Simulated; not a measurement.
# NiSnF6Cl, PBE +U: a self-consistent calculation at fixed positions

Program: an electronic-structure code (development build), plane waves with its own PAW datasets. The cell is a crystal's, with a point defect. It was generated, and needn't be a real material.

## Input

Lengths are in Å, energies in eV and positions fractional. Keys for the starting density, mixing and convergence are left out.

```yaml
crystal:
  lattice:
    - [2.843171, 4.943879, -0.032845]
    - [-2.772707, 4.903196, 0.01088]
    - [-2.83513, 1.609542, 4.970414]
  atoms:
    - { symbol: Ni, position: [0.497443, 0.003806, 0.49049] }
    - { symbol: Sn, position: [0.007985, 0.993502, 0.999771] }
    - { symbol: F, position: [0.422657, 0.5559, 0.247743] }
    - { symbol: F, position: [0.015317, 0.181176, 0.252686] }
    - { symbol: F, position: [0.807915, 0.765856, 0.246533] }
    - { symbol: F, position: [0.57522, 0.443106, 0.757272] }
    - { symbol: F, position: [0.985274, 0.816936, 0.760046] }
    - { symbol: F, position: [0.197557, 0.223721, 0.754702] }
    - { symbol: Cl, position: [0.570982, 0.957432, 0.930276] }
kpoints:
  mp_grid: { grid: [4, 5, 4], shift: [0.0, 0.5, 0.0] }
magnetization:
  spin_polarized: true
scf:
  occupations: { method: fermi_dirac, width: 0.0981 }
hamiltonian:
  pseudopotentials: { kind: paw }
  xc: pbe
  hubbard:
    projectors: atomic
    sites: [{ species: Ni, l: d, u_eff: 1.65 }]
    double_counting: amf
basis:
  ecutwfc: 420
```

## Result

- Free energy: -17786.2673 eV per cell, -1976.2519 eV per atom (its zero depends on the PAW datasets)
- Energy extrapolated to zero smearing: -17786.2280 eV per cell
- Valence electrons: 81
- k-points at the start of the run: 42
- Spin: collinear
- Total spin moment of the cell: about 1.2 μB

Electrons near each atom are the smooth valence density's integral over a sphere (radii in Å: Ni 1.38, Sn 1.40, F 0.96, Cl 1.28). The spheres may overlap, only waves up to 11 Å⁻¹ are summed, and the values aren't ionic charges. The spin moments are the program's own, from other spheres that don't overlap.

| Atom | Electrons | Spin moment, μB |
|---|---|---|
| Ni 1 | 16.62 | 1.27 |
| Sn 2 | 12.10 | -0.01 |
| F 3 | 6.63 | 0.00 |
| F 4 | 6.60 | 0.00 |
| F 5 | 6.72 | -0.01 |
| F 6 | 6.62 | 0.00 |
| F 7 | 6.64 | 0.00 |
| F 8 | 6.73 | -0.02 |
| Cl 9 | 6.69 | -0.01 |

Eigenvalues of the Hubbard occupation matrices (spin up; spin down):

- Ni 1 3d: 0.98 0.99 1.00 1.00 1.00; 0.05 0.67 0.99 1.00 1.00

Long-wave Fourier components of the smooth valence density, as its integral over the cell times exp(-iG·r), in electrons:

| h k l | d, Å | Re | Im |
|---|---|---|---|
| 0 0 1 | 4.952 | 0.81 | 1.37 |
| 1 1 0 | 4.679 | -4.35 | 0.88 |
| 1 0 0 | 4.638 | -4.10 | 1.28 |
| 0 1 1 | 4.624 | 3.74 | 3.88 |
| 1 0 -1 | 4.125 | 17.3 | 2.84 |
| 1 1 1 | 4.095 | 15.8 | -0.06 |
| 0 1 0 | 4.039 | 24.2 | 1.31 |
| 1 1 -1 | 2.971 | 22.8 | 1.27 |
| 0 1 2 | 2.964 | 27.1 | 4.57 |
| 1 0 1 | 2.939 | 21.7 | 0.49 |
| 2 1 0 | 2.851 | 9.50 | -2.28 |
| 1 2 1 | 2.816 | 4.12 | -1.05 |
| 1 -1 -1 | 2.808 | 5.30 | 1.32 |
| 1 0 -2 | 2.560 | -10.5 | 2.90 |

This state isn't known to be the ground state.
